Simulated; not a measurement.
# HoS2Rb, PBE: a self-consistent calculation at fixed positions

Program: an electronic-structure code (development build), plane waves with its own PAW datasets. The cell is a known structure type with other elements put in, then strained and with its atoms displaced. It was generated, and needn't be a real material.

## Input

Lengths are in Å, energies in eV and positions fractional. Keys for the starting density, mixing and convergence are left out.

```yaml
crystal:
  lattice:
    - [2.101195, 3.483617, -0.061058]
    - [-2.138332, 3.505058, -0.002339]
    - [-0.095713, -2.396938, 7.588176]
  atoms:
    - { symbol: Ho, position: [0.465106, 0.536146, 0.498957] }
    - { symbol: S, position: [0.226152, 0.253467, 0.699839] }
    - { symbol: S, position: [0.788689, 0.739981, 0.29674] }
    - { symbol: Rb, position: [0.011968, 0.989324, 0.997981] }
kpoints:
  mp_grid: { grid: [5, 5, 3], shift: [0.0, 0.0, 0.5] }
magnetization:
  spin_polarized: false
scf:
  occupations: { method: fermi_dirac }
  lower_state_search: "off"
hamiltonian:
  pseudopotentials: { kind: paw }
  xc: pbe
basis:
  ecutwfc: 420
```

## Result

- Free energy: -16394.9922 eV per cell, -4098.7481 eV per atom (its zero depends on the PAW datasets)
- Energy extrapolated to zero smearing: -16394.6406 eV per cell
- Valence electrons: 42
- k-points at the start of the run: 38
- Spin: not polarised

Electrons near each atom are the smooth valence density's integral over a sphere (radii in Å: Ho 1.40, S 1.32, Rb 1.40). The spheres may overlap, only waves up to 11 Å⁻¹ are summed, and the values aren't ionic charges.

| Atom | Electrons |
|---|---|
| Ho 1 | 18.84 |
| S 2 | 5.31 |
| S 3 | 5.33 |
| Rb 4 | 7.49 |

Long-wave Fourier components of the smooth valence density, as its integral over the cell times exp(-iG·r), in electrons:

| h k l | d, Å | Re | Im |
|---|---|---|---|
| 0 0 1 | 7.564 | -14.7 | -0.06 |
| 0 0 2 | 3.782 | 14.7 | 0.21 |
| 0 1 0 | 3.603 | -9.87 | 3.74 |
| 1 0 0 | 3.543 | -8.16 | -3.70 |
| 1 0 -1 | 3.471 | 12.7 | 3.09 |
| 1 1 -1 | 3.463 | -8.78 | 0.07 |
| 0 1 -1 | 3.452 | 13.0 | -3.23 |
| 1 1 0 | 3.322 | 12.9 | 0.02 |
| 0 1 1 | 3.085 | 23.3 | -2.50 |
| 1 1 -2 | 2.999 | 22.5 | -0.65 |
| 1 0 1 | 2.998 | 22.0 | 2.58 |
| 1 0 -2 | 2.871 | -6.96 | -3.25 |
| 0 1 -2 | 2.820 | -5.87 | 3.27 |
| 1 1 1 | 2.744 | -7.04 | 0.00 |

This state isn't known to be the ground state.
